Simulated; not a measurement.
# Se2I4Yb4, PBE +U: a self-consistent calculation at fixed positions

Program: an electronic-structure code (development build), plane waves with its own PAW datasets. The cell is a known structure type with other elements put in, at an estimated volume. It was generated, and needn't be a real material.

## Input

Lengths are in Å, energies in eV and positions fractional. Keys for the starting density, mixing and convergence are left out.

```yaml
crystal:
  lattice:
    - [0.0, 7.89568318, 0.0]
    - [4.55857722, 0.0, 0.0]
    - [0.0, 0.0, 8.11720002]
  atoms:
    - { symbol: Se, position: [0.0, 0.0, 0.0] }
    - { symbol: Se, position: [0.5, 0.5, 0.0] }
    - { symbol: I, position: [0.33335, 0.99995, 0.62] }
    - { symbol: I, position: [0.83335, 0.49995, 0.62] }
    - { symbol: I, position: [0.16665, 0.50005, 0.38] }
    - { symbol: I, position: [0.66665, 5.0e-05, 0.38] }
    - { symbol: Yb, position: [0.33335, 0.99995, 0.29] }
    - { symbol: Yb, position: [0.83335, 0.49995, 0.29] }
    - { symbol: Yb, position: [0.16665, 0.50005, 0.71] }
    - { symbol: Yb, position: [0.66665, 5.0e-05, 0.71] }
kpoints:
  mp_grid: { grid: [3, 4, 3], shift: [0.5, 0.0, 0.5] }
magnetization:
  spin_polarized: true
scf:
  occupations: { method: cold, width: 0.1871 }
hamiltonian:
  pseudopotentials: { kind: paw }
  xc: pbe
  hubbard:
    projectors: all-electron-ortho-atomic
    sites:
      - { species: Yb, l: f, u_eff: 6.52 }
      - { species: Se, l: p, u_eff: 0.0 }
    v: [{ species: [Yb, Se], l: [f, p], v: 1.43, r_cut: 4.237 }]
basis:
  ecutwfc: 420
```

## Result

- Free energy: -96172.6225 eV per cell, -9617.2623 eV per atom (its zero depends on the PAW datasets)
- Energy extrapolated to zero smearing: -96172.6225 eV per cell
- Valence electrons: 196
- k-points at the start of the run: 19
- Spin: collinear, with every site's spin moment under 0.01 μB

Electrons near each atom are the smooth valence density's integral over a sphere (radii in Å: Se 1.40, I 1.40, Yb 1.40). The spheres may overlap, only waves up to 11 Å⁻¹ are summed, and the values aren't ionic charges.

| Atom | Electrons |
|---|---|
| Se 1 | 14.85 |
| Se 2 | 14.85 |
| I 3 | 15.48 |
| I 4 | 15.48 |
| I 5 | 15.48 |
| I 6 | 15.48 |
| Yb 7 | 22.38 |
| Yb 8 | 22.38 |
| Yb 9 | 22.38 |
| Yb 10 | 22.38 |

Long-wave Fourier components of the smooth valence density, as its integral over the cell times exp(-iG·r), in electrons:

| h k l | d, Å | Re | Im |
|---|---|---|---|
| 0 0 1 | 8.117 | -37.2 | 0.00 |
| 0 0 2 | 4.059 | -37.6 | 0.00 |
| 1 1 0 | 3.948 | -37.1 | 0.00 |
| 1 -1 0 | 3.948 | -37.2 | 0.00 |
| 2 0 0 | 3.948 | -37.1 | 0.00 |
| 1 1 1 | 3.550 | 17.0 | 0.00 |
| 1 1 -1 | 3.550 | 83.3 | 0.00 |
| 1 -1 1 | 3.550 | 17.0 | 0.00 |
| 1 -1 -1 | 3.550 | 83.4 | 0.00 |
| 2 0 1 | 3.550 | 83.3 | 0.00 |
| 2 0 -1 | 3.550 | 17.0 | 0.00 |
| 1 1 2 | 2.830 | 41.1 | 0.00 |
| 1 1 -2 | 2.830 | 53.8 | 0.00 |
| 1 -1 2 | 2.830 | 41.1 | 0.00 |

This state isn't known to be the ground state.
